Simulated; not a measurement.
# Zn2HMg, PBEsol: a self-consistent calculation at fixed positions

Program: an electronic-structure code (development build), plane waves with its own PAW datasets. The cell is a crystal's, with a point defect. It was generated, and needn't be a real material.

## Input

Lengths are in Å, energies in eV and positions fractional. Keys for the starting density, mixing and convergence are left out.

```yaml
crystal:
  lattice:
    - [0.145446, 3.204389, 2.958753]
    - [3.264949, -0.003989, 3.108187]
    - [3.198413, 3.287287, 0.062547]
  atoms:
    - { symbol: Zn, position: [0.025882, 0.908645, 0.032867] }
    - { symbol: H, position: [0.298047, 0.235067, 0.232109] }
    - { symbol: Zn, position: [0.746157, 0.790666, 0.773857] }
    - { symbol: Mg, position: [0.464739, 0.572083, 0.507241] }
kpoints:
  mp_grid: { grid: [5, 5, 5], shift: [0.5, 0.5, 0.0] }
magnetization:
  spin_polarized: false
scf:
  occupations: { method: fermi_dirac }
  lower_state_search: "off"
hamiltonian:
  pseudopotentials: { kind: paw }
  xc: pbesol
basis:
  ecutwfc: 420
```

## Result

- Free energy: -8487.7912 eV per cell, -2121.9478 eV per atom (its zero depends on the PAW datasets)
- Energy extrapolated to zero smearing: -8487.7665 eV per cell
- Valence electrons: 35
- k-points at the start of the run: 63
- Spin: not polarised

Electrons near each atom are the smooth valence density's integral over a sphere (radii in Å: Zn 1.40, H 0.66, Mg 1.40). The spheres may overlap, only waves up to 11 Å⁻¹ are summed, and the values aren't ionic charges.

| Atom | Electrons |
|---|---|
| Zn 1 | 11.22 |
| H 2 | 0.50 |
| Zn 3 | 11.34 |
| Mg 4 | 8.97 |

Long-wave Fourier components of the smooth valence density, as the integral over the cell of the density times exp(-iG·r), in electrons:

| h k l | d, Å | Re | Im |
|---|---|---|---|
| 0 1 0 | 3.705 | 3.37 | 16.8 |
| 1 1 1 | 3.694 | -1.67 | -3.85 |
| 0 0 1 | 3.589 | 2.89 | 6.78 |
| 1 0 0 | 3.467 | 1.21 | 5.18 |
| 1 0 1 | 3.246 | 5.95 | -0.62 |
| 0 1 1 | 3.152 | 5.72 | 2.93 |
| 1 1 0 | 2.996 | 5.69 | 3.81 |
| 1 1 2 | 2.292 | 19.4 | -5.50 |
| 1 2 1 | 2.251 | 15.6 | -3.36 |
| 0 1 -1 | 2.234 | 17.9 | 1.71 |
| 1 -1 0 | 2.232 | 17.0 | 0.87 |
| 2 1 1 | 2.170 | 19.4 | -2.57 |
| 1 0 -1 | 2.100 | 19.1 | 2.81 |
| 1 0 2 | 1.954 | -2.07 | -9.76 |

This state isn't known to be the ground state.
